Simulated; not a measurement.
# Cs2Lu2Cd2Te6, r2SCAN: a self-consistent calculation at fixed positions

Program: an electronic-structure code (development build), plane waves with its own PAW datasets. The cell matches entry 4304175 of the Crystallography Open Database, at 1.005 times its volume per atom.

## Input

Lengths are in Å, energies in eV and positions fractional. Keys for the starting density, mixing and convergence are left out.

```yaml
crystal:
  lattice:
    - [2.2254559, 8.4335965, 0.0]
    - [2.2254559, -8.4335965, 0.0]
    - [0.0, 0.0, -11.6901536]
  atoms:
    - { symbol: Cs, position: [0.74838, 0.25162, 0.25] }
    - { symbol: Cs, position: [0.25162, 0.74838, 0.75] }
    - { symbol: Lu, position: [0.0, 0.0, 0.5] }
    - { symbol: Lu, position: [0.0, 0.0, 0.0] }
    - { symbol: Cd, position: [0.45883, 0.54117, 0.25] }
    - { symbol: Cd, position: [0.54117, 0.45883, 0.75] }
    - { symbol: Te, position: [0.37814, 0.62186, 0.4571] }
    - { symbol: Te, position: [0.62186, 0.37814, 0.9571] }
    - { symbol: Te, position: [0.62186, 0.37814, 0.5429] }
    - { symbol: Te, position: [0.37814, 0.62186, 0.0429] }
    - { symbol: Te, position: [0.0632, 0.9368, 0.25] }
    - { symbol: Te, position: [0.9368, 0.0632, 0.75] }
kpoints:
  mp_grid: { grid: [4, 4, 2], shift: [0.5, 0.5, 0.5] }
magnetization:
  spin_polarized: true
scf:
  occupations: { method: fermi_dirac }
hamiltonian:
  pseudopotentials: { kind: paw }
  xc: r2scan
basis:
  ecutwfc: 500
```

## Result

- Free energy: -99379.5354 eV per cell, -8281.6280 eV per atom (its zero depends on the PAW datasets)
- Energy extrapolated to zero smearing: -99379.5354 eV per cell
- Valence electrons: 204
- k-points at the start of the run: 6
- Spin: collinear, with every site's spin moment under 0.01 μB

Electrons near each atom are the smooth valence density's integral over a sphere (radii in Å: Cs 1.40, Lu 1.40, Cd 1.40, Te 1.40). The spheres may overlap, only waves up to 11 Å⁻¹ are summed, and the values aren't ionic charges.

| Atom | Electrons |
|---|---|
| Cs 1 | 6.68 |
| Cs 2 | 6.68 |
| Lu 3 | 22.69 |
| Lu 4 | 22.69 |
| Cd 5 | 18.77 |
| Cd 6 | 18.77 |
| Te 7 | 14.22 |
| Te 8 | 14.22 |
| Te 9 | 14.22 |
| Te 10 | 14.22 |
| Te 11 | 14.24 |
| Te 12 | 14.24 |

Long-wave Fourier components of the smooth valence density, as its integral over the cell times exp(-iG·r), in electrons:

| h k l | d, Å | Re | Im |
|---|---|---|---|
| 1 -1 0 | 8.434 | 87.5 | 0.00 |
| 1 -1 1 | 6.840 | 12.7 | 0.00 |
| 1 -1 -1 | 6.840 | -12.7 | 0.00 |
| 0 0 2 | 5.845 | 15.7 | 0.00 |
| 1 -1 2 | 4.804 | 7.58 | 0.00 |
| 1 -1 -2 | 4.804 | 7.58 | 0.00 |
| 0 1 0 | 4.304 | -3.72 | 0.00 |
| 1 0 0 | 4.304 | -3.72 | 0.00 |
| 2 -2 0 | 4.217 | 17.9 | 0.00 |
| 0 1 1 | 4.039 | 16.4 | 0.00 |
| 0 1 -1 | 4.039 | -16.4 | 0.00 |
| 1 0 1 | 4.039 | -16.4 | 0.00 |
| 1 0 -1 | 4.039 | 16.4 | 0.00 |
| 2 -2 1 | 3.967 | 5.01 | 0.00 |

This state isn't known to be the ground state.
